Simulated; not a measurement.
# Na2In2Au2, r2SCAN: a self-consistent calculation at fixed positions

Program: an electronic-structure code (development build), plane waves with its own PAW datasets. The cell is a known structure type with other elements put in, at an estimated volume. It was generated, and needn't be a real material.

## Input

Lengths are in Å, energies in eV and positions fractional. Keys for the starting density, mixing and convergence are left out.

```yaml
crystal:
  lattice:
    - [-2.31709, 3.792649, 3.946179]
    - [4.634179, 0.0, 0.0]
    - [2.31709, 3.792649, -3.946179]
  atoms:
    - { symbol: Na, position: [0.5913, 0.5913, 0.4087] }
    - { symbol: Na, position: [0.2201, 0.7201, 0.7799] }
    - { symbol: In, position: [0.64643, 0.32323, 0.99997] }
    - { symbol: In, position: [3.0e-05, 0.32323, 0.35357] }
    - { symbol: Au, position: [0.2028, 0.0, 0.2028] }
    - { symbol: Au, position: [0.7972, 0.0, 0.7972] }
kpoints:
  mp_grid: { grid: [4, 5, 4], shift: [0.0, 0.0, 0.0] }
magnetization:
  spin_polarized: false
scf:
  occupations: { method: cold, width: 0.0113 }
  lower_state_search: "off"
hamiltonian:
  pseudopotentials: { kind: paw }
  xc: r2scan
basis:
  ecutwfc: 500
```

## Result

- Free energy: -40529.7263 eV per cell, -6754.9544 eV per atom (its zero depends on the PAW datasets)
- Energy extrapolated to zero smearing: -40529.7263 eV per cell
- Valence electrons: 82
- k-points at the start of the run: 27
- Spin: not polarised

Electrons near each atom are the smooth valence density's integral over a sphere (radii in Å: Na 1.40, In 1.40, Au 1.40). The spheres may overlap, only waves up to 11 Å⁻¹ are summed, and the values aren't ionic charges.

| Atom | Electrons |
|---|---|
| Na 1 | 8.27 |
| Na 2 | 8.25 |
| In 3 | 11.60 |
| In 4 | 11.60 |
| Au 5 | 17.90 |
| Au 6 | 17.90 |

Long-wave Fourier components of the smooth valence density, as its integral over the cell times exp(-iG·r), in electrons:

| h k l | d, Å | Re | Im |
|---|---|---|---|
| 0 0 1 | 5.469 | 8.56 | -5.06 |
| 1 0 0 | 5.469 | 8.56 | 5.06 |
| 1 -1 -1 | 3.996 | 12.9 | -5.48 |
| 0 1 0 | 3.996 | 12.9 | -5.48 |
| 0 1 1 | 3.955 | 0.08 | 0.00 |
| 1 -1 0 | 3.955 | 0.08 | 0.00 |
| 1 0 -1 | 3.946 | 13.6 | 5.32 |
| 1 0 1 | 3.793 | -19.6 | 0.00 |
| 1 1 0 | 2.793 | 18.8 | -8.51 |
| 1 -1 -2 | 2.793 | 18.8 | -8.51 |
| 0 1 -1 | 2.793 | 18.8 | -8.51 |
| 2 -1 -1 | 2.793 | 18.8 | -8.51 |
| 0 1 2 | 2.751 | -20.7 | -17.3 |
| 1 1 1 | 2.751 | -20.7 | 17.3 |

This state isn't known to be the ground state.
